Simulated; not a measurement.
# In4AuEu2, r2SCAN: a self-consistent calculation at fixed positions

Program: an electronic-structure code (development build), plane waves with its own PAW datasets. The cell is a crystal's, with a point defect. It was generated, and needn't be a real material.

## Input

Lengths are in Å, energies in eV and positions fractional. Keys for the starting density, mixing and convergence are left out.

```yaml
crystal:
  lattice:
    - [4.638924, -0.123742, -0.054021]
    - [2.465581, -5.501051, -0.113777]
    - [0.086957, -0.118279, -7.518276]
  atoms:
    - { symbol: In, position: [0.373001, 0.269643, 0.945083] }
    - { symbol: In, position: [0.636055, 0.725545, 0.441093] }
    - { symbol: In, position: [0.628794, 0.735286, 0.049709] }
    - { symbol: In, position: [0.374733, 0.262178, 0.550238] }
    - { symbol: Au, position: [0.793964, 0.422584, 0.745876] }
    - { symbol: Eu, position: [0.07499, 0.85047, 0.748664] }
    - { symbol: Eu, position: [0.921817, 0.147958, 0.249135] }
kpoints:
  mp_grid: { grid: [4, 4, 3], shift: [0.0, 0.0, 0.5] }
magnetization:
  spin_polarized: false
scf:
  occupations: { method: fermi_dirac }
  lower_state_search: standard
hamiltonian:
  pseudopotentials: { kind: paw }
  xc: r2scan
basis:
  ecutwfc: 500
```

## Result

- Free energy: -53159.5660 eV per cell, -7594.2237 eV per atom (its zero depends on the PAW datasets)
- Energy extrapolated to zero smearing: -53159.3887 eV per cell
- Valence electrons: 105
- k-points at the start of the run: 26
- Spin: not polarised

Electrons near each atom are the smooth valence density's integral over a sphere (radii in Å: In 1.40, Au 1.40, Eu 1.40). The spheres may overlap, only waves up to 11 Å⁻¹ are summed, and the values aren't ionic charges.

| Atom | Electrons |
|---|---|
| In 1 | 11.52 |
| In 2 | 11.49 |
| In 3 | 11.48 |
| In 4 | 11.51 |
| Au 5 | 17.94 |
| Eu 6 | 14.70 |
| Eu 7 | 14.67 |

Long-wave Fourier components of the smooth valence density, as its integral over the cell times exp(-iG·r), in electrons:

| h k l | d, Å | Re | Im |
|---|---|---|---|
| 0 0 1 | 7.514 | -0.37 | 17.2 |
| 0 1 0 | 5.431 | -2.85 | -7.55 |
| 0 1 1 | 4.468 | 0.20 | -12.8 |
| 1 1 0 | 4.346 | 0.23 | -14.0 |
| 0 1 -1 | 4.339 | 0.64 | 13.5 |
| 1 0 0 | 4.183 | -0.83 | 14.8 |
| 1 1 1 | 3.817 | -5.48 | 3.38 |
| 0 0 2 | 3.757 | -8.50 | 0.20 |
| 1 1 -1 | 3.709 | 5.27 | -2.59 |
| 1 0 1 | 3.667 | 5.21 | 3.40 |
| 1 0 -1 | 3.642 | -5.95 | -4.21 |
| 0 1 2 | 3.135 | -4.27 | 5.07 |
| 0 1 -2 | 3.046 | -3.05 | 5.41 |
| 1 2 0 | 2.929 | 20.6 | 8.87 |

This state isn't known to be the ground state.
